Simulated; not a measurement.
# Sr4Li4Sb4, PBE: a self-consistent calculation at fixed positions

Program: an electronic-structure code (development build), plane waves with its own PAW datasets. The cell is strained, with displaced atoms. It was generated, and needn't be a real material.

## Input

Lengths are in Å, energies in eV and positions fractional. Keys for the starting density, mixing and convergence are left out.

```yaml
crystal:
  lattice:
    - [8.179541, 0.134273, 0.090357]
    - [0.080399, 4.753854, 0.061032]
    - [0.094975, 0.107137, 8.063508]
  atoms:
    - { symbol: Sr, position: [0.017749, 0.271706, 0.270625] }
    - { symbol: Sr, position: [0.505943, 0.768893, 0.81027] }
    - { symbol: Sr, position: [0.502286, 0.240387, 0.225427] }
    - { symbol: Sr, position: [0.008077, 0.727899, 0.702174] }
    - { symbol: Li, position: [0.31915, 0.746331, 0.414302] }
    - { symbol: Li, position: [0.149562, 0.256703, 0.941336] }
    - { symbol: Li, position: [0.860391, 0.743793, 0.081386] }
    - { symbol: Li, position: [0.645189, 0.264057, 0.59955] }
    - { symbol: Sb, position: [0.275642, 0.249804, 0.596914] }
    - { symbol: Sb, position: [0.215446, 0.731221, 0.102097] }
    - { symbol: Sb, position: [0.789401, 0.25095, 0.905654] }
    - { symbol: Sb, position: [0.711381, 0.770457, 0.419364] }
kpoints:
  mp_grid: { grid: [3, 4, 3], shift: [0.5, 0.5, 0.0] }
magnetization:
  spin_polarized: false
scf:
  occupations: { method: fermi_dirac }
  lower_state_search: "off"
hamiltonian:
  pseudopotentials: { kind: paw }
  xc: pbe
basis:
  ecutwfc: 420
```

## Result

- Free energy: -40944.3100 eV per cell, -3412.0258 eV per atom (its zero depends on the PAW datasets)
- Energy extrapolated to zero smearing: -40944.3094 eV per cell
- Valence electrons: 112
- k-points at the start of the run: 18
- Spin: not polarised

Electrons near each atom are the smooth valence density's integral over a sphere (radii in Å: Sr 1.40, Li 1.40, Sb 1.40). The spheres may overlap, only waves up to 11 Å⁻¹ are summed, and the values aren't ionic charges.

| Atom | Electrons |
|---|---|
| Sr 1 | 8.09 |
| Sr 2 | 8.03 |
| Sr 3 | 8.05 |
| Sr 4 | 8.05 |
| Li 5 | 2.77 |
| Li 6 | 2.77 |
| Li 7 | 2.72 |
| Li 8 | 2.74 |
| Sb 9 | 13.24 |
| Sb 10 | 13.32 |
| Sb 11 | 13.25 |
| Sb 12 | 13.21 |

Long-wave Fourier components of the smooth valence density, as the integral over the cell of the density times exp(-iG·r), in electrons:

| h k l | d, Å | Re | Im |
|---|---|---|---|
| 1 0 0 | 8.175 | 1.32 | -1.66 |
| 0 0 1 | 8.060 | 0.28 | -0.33 |
| 1 0 1 | 5.804 | 4.49 | 0.31 |
| 1 0 -1 | 5.677 | 9.33 | 0.21 |
| 0 1 0 | 4.751 | -1.07 | -0.22 |
| 1 1 0 | 4.167 | -3.86 | 2.07 |
| 0 1 1 | 4.139 | 3.28 | -0.52 |
| 2 0 0 | 4.087 | -18.8 | -4.11 |
| 1 -1 0 | 4.050 | -3.05 | 3.29 |
| 0 1 -1 | 4.048 | -6.62 | -1.15 |
| 0 0 2 | 4.030 | -0.04 | -1.45 |
| 1 1 1 | 3.754 | 30.1 | -2.67 |
| 2 0 1 | 3.678 | -4.28 | 1.73 |
| 1 1 -1 | 3.652 | 25.6 | -1.51 |

This state isn't known to be the ground state.
